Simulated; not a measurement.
# Au2Br6Cs2, r2SCAN: a self-consistent calculation at fixed positions

Program: an electronic-structure code (development build), plane waves with its own PAW datasets. The cell is a slab in vacuum. It was generated, and needn't be a real material.

## Input

Lengths are in Å, energies in eV and positions fractional. Keys for the starting density, mixing and convergence are left out.

```yaml
crystal:
  lattice:
    - [11.163434, 0.0, 0.0]
    - [-5.58173, -12.558147, 0.0]
    - [0.0, 0.0, 15.99843372]
  atoms:
    - { symbol: Au, position: [0.916649, 0.125514, 0.46869104] }
    - { symbol: Au, position: [0.40753, 0.120271, 0.47535258] }
    - { symbol: Br, position: [0.005868, 0.291863, 0.53555717] }
    - { symbol: Br, position: [0.139795, 0.107427, 0.46105102] }
    - { symbol: Br, position: [0.525537, 0.328361, 0.55767153] }
    - { symbol: Br, position: [0.697871, 0.118376, 0.46812668] }
    - { symbol: Br, position: [0.652231, 0.624052, 0.44232847] }
    - { symbol: Br, position: [0.165014, 0.617697, 0.49749136] }
    - { symbol: Cs, position: [0.510516, 0.817068, 0.54165059] }
    - { symbol: Cs, position: [0.016389, 0.840897, 0.55262514] }
kpoints:
  mp_grid: { grid: [2, 2, 1], shift: [0.0, 0.0, 0.0] }
magnetization:
  spin_polarized: false
scf:
  occupations: { method: fermi_dirac }
hamiltonian:
  pseudopotentials: { kind: paw }
  xc: r2scan
basis:
  ecutwfc: 500
efield:
  axis: 3
  dipole_correction: true
```

## Result

- Free energy: -54458.3226 eV per cell, -5445.8323 eV per atom (its zero depends on the PAW datasets)
- Energy extrapolated to zero smearing: -54458.1305 eV per cell
- Valence electrons: 98
- k-points at the start of the run: 4
- Spin: not polarised

Electrons near each atom are the smooth valence density's integral over a sphere (radii in Å: Au 1.40, Br 1.40, Cs 1.40). The spheres may overlap, only waves up to 11 Å⁻¹ are summed, and the values aren't ionic charges.

| Atom | Electrons |
|---|---|
| Au 1 | 17.83 |
| Au 2 | 17.52 |
| Br 3 | 6.07 |
| Br 4 | 6.03 |
| Br 5 | 5.87 |
| Br 6 | 6.08 |
| Br 7 | 5.92 |
| Br 8 | 5.96 |
| Cs 9 | 6.66 |
| Cs 10 | 6.66 |

Long-wave Fourier components of the smooth valence density, as its integral over the cell times exp(-iG·r), in electrons:

| h k l | d, Å | Re | Im |
|---|---|---|---|
| 0 0 1 | 15.998 | -92.5 | -3.41 |
| 0 1 0 | 12.558 | 28.9 | -23.5 |
| 1 -1 0 | 10.201 | 2.74 | 2.91 |
| 1 0 0 | 10.201 | 2.11 | 0.45 |
| 0 1 1 | 9.878 | -32.7 | 18.6 |
| 0 1 -1 | 9.878 | -23.2 | 27.1 |
| 1 -1 1 | 8.601 | -0.20 | -5.14 |
| 1 -1 -1 | 8.601 | -3.67 | -1.07 |
| 1 0 1 | 8.601 | -0.33 | -0.41 |
| 1 0 -1 | 8.601 | -4.08 | 0.38 |
| 0 0 2 | 7.999 | 77.9 | 6.84 |
| 0 1 2 | 6.747 | 34.1 | -12.9 |
| 0 1 -2 | 6.747 | 16.1 | -29.0 |
| 1 -2 0 | 6.698 | 0.28 | 0.90 |

This state isn't known to be the ground state.
